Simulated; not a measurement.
# Mo10B4Si2, RPBE: a self-consistent calculation at fixed positions

Program: an electronic-structure code (development build), plane waves with its own PAW datasets. The cell matches entry 1510767 of the Crystallography Open Database, at 0.988 times its volume per atom.

## Input

Lengths are in Å, energies in eV and positions fractional. Keys for the starting density, mixing and convergence are left out.

```yaml
crystal:
  lattice:
    - [-2.99262284, 2.99262284, 5.50174539]
    - [2.99262284, -2.99262284, 5.50174539]
    - [2.99262284, 2.99262284, -5.50174539]
  atoms:
    - { symbol: Mo, position: [0.8041, 0.3041, 0.8306] }
    - { symbol: Mo, position: [0.3041, 0.4735, 0.5] }
    - { symbol: Mo, position: [0.4735, 0.9735, 0.1694] }
    - { symbol: Mo, position: [0.9735, 0.8041, 0.5] }
    - { symbol: Mo, position: [0.6959, 0.5265, 0.5] }
    - { symbol: Mo, position: [0.1959, 0.6959, 0.1694] }
    - { symbol: Mo, position: [0.0265, 0.1959, 0.5] }
    - { symbol: Mo, position: [0.5265, 0.0265, 0.8306] }
    - { symbol: Mo, position: [0.0, 0.0, 0.0] }
    - { symbol: Mo, position: [0.5, 0.5, 0.0] }
    - { symbol: B, position: [0.875, 0.375, 0.25] }
    - { symbol: B, position: [0.375, 0.125, 0.5] }
    - { symbol: B, position: [0.125, 0.625, 0.75] }
    - { symbol: B, position: [0.625, 0.875, 0.5] }
    - { symbol: Si, position: [0.25, 0.25, 0.0] }
    - { symbol: Si, position: [0.75, 0.75, 0.0] }
kpoints:
  mp_grid: { grid: [4, 4, 4], shift: [0.0, 0.0, 0.0] }
magnetization:
  spin_polarized: false
scf:
  occupations: { method: gaussian, width: 0.1222 }
  lower_state_search: "off"
hamiltonian:
  pseudopotentials: { kind: paw }
  xc: rpbe
basis:
  ecutwfc: 420
```

## Result

- Free energy: -51542.2349 eV per cell, -3221.3897 eV per atom (its zero depends on the PAW datasets)
- Energy extrapolated to zero smearing: -51542.1963 eV per cell
- Valence electrons: 160
- k-points at the start of the run: 13
- Spin: not polarised

Electrons near each atom are the smooth valence density's integral over a sphere (radii in Å: Mo 1.40, B 1.15, Si 1.40). The spheres may overlap, only waves up to 11 Å⁻¹ are summed, and the values aren't ionic charges.

| Atom | Electrons |
|---|---|
| Mo 1 | 12.97 |
| Mo 2 | 12.97 |
| Mo 3 | 12.97 |
| Mo 4 | 12.97 |
| Mo 5 | 12.97 |
| Mo 6 | 12.97 |
| Mo 7 | 12.97 |
| Mo 8 | 12.97 |
| Mo 9 | 13.21 |
| Mo 10 | 13.21 |
| B 11 | 3.18 |
| B 12 | 3.18 |
| B 13 | 3.18 |
| B 14 | 3.18 |
| Si 15 | 4.21 |
| Si 16 | 4.21 |

Long-wave Fourier components of the smooth valence density, as its integral over the cell times exp(-iG·r), in electrons:

| h k l | d, Å | Re | Im |
|---|---|---|---|
| 1 1 -1 | 5.502 | 11.1 | 0.00 |
| 0 0 1 | 4.232 | -0.41 | 0.00 |
| 1 -1 0 | 4.232 | -0.41 | 0.00 |
| 0 2 -1 | 3.354 | 14.1 | 0.00 |
| 1 1 0 | 3.354 | 14.1 | 0.00 |
| 1 1 -2 | 3.354 | 14.1 | 0.00 |
| 2 0 -1 | 3.354 | 14.1 | 0.00 |
| 1 -1 1 | 2.993 | -12.3 | 0.00 |
| 1 -1 -1 | 2.993 | -12.3 | 0.00 |
| 2 2 -2 | 2.751 | -32.2 | 0.00 |
| 0 2 0 | 2.629 | 16.2 | 0.00 |
| 0 2 -2 | 2.629 | 16.2 | 0.00 |
| 2 0 0 | 2.629 | 16.2 | 0.00 |
| 2 0 -2 | 2.629 | 16.2 | 0.00 |

This state isn't known to be the ground state.
